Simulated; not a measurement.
# KSmSe2, r2SCANh: a self-consistent calculation at fixed positions

Program: an electronic-structure code (development build), plane waves with its own PAW datasets. The cell is a known structure type with other elements put in, at an estimated volume. It was generated, and needn't be a real material.

## Input

Lengths are in Å, energies in eV and positions fractional. Keys for the starting density, mixing and convergence are left out.

```yaml
crystal:
  lattice:
    - [2.107599, 3.650467, 0.0]
    - [-2.107599, 3.650467, 0.0]
    - [-2.107599, 1.216819, 7.629147]
  atoms:
    - { symbol: K, position: [0.0, 0.0, 0.0], spin: 0.0 }
    - { symbol: Sm, position: [0.5, 0.0, 0.5], spin: 5.0 }
    - { symbol: Se, position: [0.2345, 0.531, 0.7035], spin: 0.0 }
    - { symbol: Se, position: [0.7655, 0.469, 0.2965], spin: 0.0 }
kpoints:
  mp_grid: { grid: [5, 5, 3], shift: [0, 0, 0] }
magnetization:
  spin_polarized: true
scf:
  occupations: { method: fermi_dirac, width: 0.011 }
hamiltonian:
  pseudopotentials: { kind: paw }
  xc: r2scanh
basis:
  ecutwfc: 500
```

## Result

- Free energy: -20763.1042 eV per cell, -5190.7761 eV per atom (its zero depends on the PAW datasets)
- Energy extrapolated to zero smearing: -20763.1042 eV per cell
- Valence electrons: 57
- k-points at the start of the run: 24
- Spin: collinear
- Total spin moment of the cell: about 5.0 μB

Electrons near each atom are the smooth valence density's integral over a sphere (radii in Å: K 1.40, Sm 1.40, Se 1.40). The spheres may overlap, only waves up to 11 Å⁻¹ are summed, and the values aren't ionic charges. The spin moments are the program's own, from other spheres that don't overlap.

| Atom | Electrons | Spin moment, μB |
|---|---|---|
| K 1 | 7.82 | -0.01 |
| Sm 2 | 13.57 | 5.12 |
| Se 3 | 15.17 | -0.08 |
| Se 4 | 15.17 | -0.08 |

Long-wave Fourier components of the smooth valence density, as its integral over the cell times exp(-iG·r), in electrons:

| h k l | d, Å | Re | Im |
|---|---|---|---|
| 0 0 1 | 7.629 | -14.8 | 0.00 |
| 0 0 2 | 3.815 | -4.51 | 0.00 |
| 1 0 0 | 3.605 | -1.77 | 0.00 |
| 0 1 1 | 3.605 | -1.77 | 0.00 |
| 1 1 0 | 3.605 | -1.77 | 0.00 |
| 0 1 0 | 3.478 | -8.09 | 0.00 |
| 1 0 -1 | 3.478 | -8.08 | 0.00 |
| 1 1 1 | 3.478 | -8.08 | 0.00 |
| 0 1 2 | 3.078 | 34.6 | 0.00 |
| 1 0 1 | 3.078 | 34.6 | 0.00 |
| 1 1 -1 | 3.078 | 34.6 | 0.00 |
| 0 1 -1 | 2.854 | 6.54 | 0.00 |
| 1 1 2 | 2.854 | 6.55 | 0.00 |
| 1 0 -2 | 2.854 | 6.55 | 0.00 |

This state isn't known to be the ground state. A hybrid can settle in a wrong state on a partly filled d or f shell, so these values are doubtful.
